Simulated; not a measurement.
# NiRh2Se4, r2SCAN: a self-consistent calculation at fixed positions

Program: an electronic-structure code (development build), plane waves with its own PAW datasets. The cell matches entry 1008058 of the Crystallography Open Database, at 1.013 times its volume per atom.

## Input

Lengths are in Å, energies in eV and positions fractional. Keys for the starting density, mixing and convergence are left out.

```yaml
crystal:
  lattice:
    - [0.0, 3.66515, 0.0]
    - [6.30973, 0.0, 0.0]
    - [-2.942013, 1.832575, -5.441689]
  atoms:
    - { symbol: Ni, position: [0.0, 0.0, 0.0] }
    - { symbol: Rh, position: [0.266, 0.712, 0.468] }
    - { symbol: Rh, position: [0.734, 0.288, 0.532] }
    - { symbol: Se, position: [0.366, 0.981, 0.268] }
    - { symbol: Se, position: [0.634, 0.019, 0.732] }
    - { symbol: Se, position: [0.882, 0.455, 0.236] }
    - { symbol: Se, position: [0.118, 0.545, 0.764] }
kpoints:
  mp_grid: { grid: [5, 3, 4], shift: [0.0, 0.0, 0.5] }
magnetization:
  spin_polarized: false
scf:
  occupations: { method: fermi_dirac, width: 0.1056 }
  lower_state_search: "off"
hamiltonian:
  pseudopotentials: { kind: paw }
  xc: r2scan
basis:
  ecutwfc: 500
```

## Result

- Free energy: -40591.2605 eV per cell, -5798.7515 eV per atom (its zero depends on the PAW datasets)
- Energy extrapolated to zero smearing: -40591.1941 eV per cell
- Valence electrons: 116
- k-points at the start of the run: 30
- Spin: not polarised

Electrons near each atom are the smooth valence density's integral over a sphere (radii in Å: Ni 1.38, Rh 1.40, Se 1.40). The spheres may overlap, only waves up to 11 Å⁻¹ are summed, and the values aren't ionic charges.

| Atom | Electrons |
|---|---|
| Ni 1 | 17.62 |
| Rh 2 | 16.43 |
| Rh 3 | 16.43 |
| Se 4 | 15.12 |
| Se 5 | 15.12 |
| Se 6 | 15.19 |
| Se 7 | 15.19 |

Long-wave Fourier components of the smooth valence density, as its integral over the cell times exp(-iG·r), in electrons:

| h k l | d, Å | Re | Im |
|---|---|---|---|
| 0 1 0 | 5.551 | 10.3 | 0.00 |
| 0 0 1 | 5.442 | -12.9 | 0.00 |
| 0 1 -1 | 5.365 | 16.3 | 0.00 |
| 1 0 0 | 3.474 | 13.7 | 0.00 |
| 1 0 1 | 3.474 | 13.7 | 0.00 |
| 0 1 1 | 3.199 | 15.6 | 0.00 |
| 1 1 0 | 3.169 | 11.6 | 0.00 |
| 1 -1 1 | 3.169 | 11.6 | 0.00 |
| 0 2 -1 | 3.152 | 17.4 | 0.00 |
| 0 1 -2 | 3.093 | 18.5 | 0.00 |
| 0 2 0 | 2.775 | 32.7 | 0.00 |
| 1 1 1 | 2.762 | -39.5 | 0.00 |
| 1 -1 0 | 2.762 | -39.5 | 0.00 |
| 0 0 2 | 2.721 | -8.71 | 0.00 |

This state isn't known to be the ground state.
